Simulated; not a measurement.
# CrTe, a composed functional: a self-consistent calculation at fixed positions

Program: an electronic-structure code (development build), plane waves with its own PAW datasets. The cell is a known structure type with other elements put in, at an estimated volume. It was generated, and needn't be a real material.

## Input

Lengths are in Å, energies in eV and positions fractional. Keys for the starting density, mixing and convergence are left out.

```yaml
crystal:
  lattice:
    - [0.0, 2.93616327, 2.93616327]
    - [2.93616327, 0.0, 2.93616327]
    - [2.93616327, 2.93616327, 0.0]
  atoms:
    - { symbol: Cr, position: [0.0, 0.0, 0.0], spin: 3.0 }
    - { symbol: Te, position: [0.25, 0.25, 0.25] }
kpoints:
  mp_grid: { grid: [3, 3, 3], shift: [0, 0, 0] }
magnetization:
  spin_polarized: true
scf:
  occupations: { method: fermi_dirac }
hamiltonian:
  pseudopotentials: { kind: paw }
  xc: { preset: r2scan0, exx: 0.11 }
basis:
  ecutwfc: 500
```

## Result

The hybrid ran on the mesh above. Its free energy and density were then corrected to a 5×5×5 mesh, by adding the change that an r2SCAN run showed between the two meshes.

- Free energy: -10376.9810 eV per cell, -5188.4905 eV per atom (its zero depends on the PAW datasets)
- Valence electrons: 30
- k-points at the start of the run: 4
- Spin: collinear
- Total spin moment of the cell: about 4.0 μB

Electrons near each atom are the smooth valence density's integral over a sphere (radii in Å: Cr 1.40, Te 1.40). The spheres may overlap, only waves up to 11 Å⁻¹ are summed, and the values aren't ionic charges. The spin moments are the program's own, from other spheres that don't overlap.

| Atom | Electrons | Spin moment, μB |
|---|---|---|
| Cr 1 | 13.35 | 3.62 |
| Te 2 | 14.43 | -0.17 |

Long-wave Fourier components of the smooth valence density, as its integral over the cell times exp(-iG·r), in electrons:

| h k l | d, Å | Re | Im |
|---|---|---|---|
| 0 1 0 | 3.390 | 10.1 | -10.4 |
| 1 0 0 | 3.390 | 10.1 | -10.4 |
| 0 0 1 | 3.390 | 10.1 | -10.4 |
| 1 1 1 | 3.390 | 10.1 | 10.4 |
| 0 1 1 | 2.936 | 0.06 | 0.00 |
| 1 0 1 | 2.936 | 0.06 | 0.00 |
| 1 1 0 | 2.936 | 0.06 | 0.00 |
| 1 -1 0 | 2.076 | 13.3 | 0.00 |
| 0 1 -1 | 2.076 | 13.3 | 0.00 |
| 1 0 -1 | 2.076 | 13.3 | 0.00 |
| 1 2 1 | 2.076 | 13.3 | 0.00 |
| 2 1 1 | 2.076 | 13.3 | 0.00 |
| 1 1 2 | 2.076 | 13.3 | 0.00 |
| 0 2 1 | 1.771 | 5.79 | 4.95 |

This state isn't known to be the ground state.
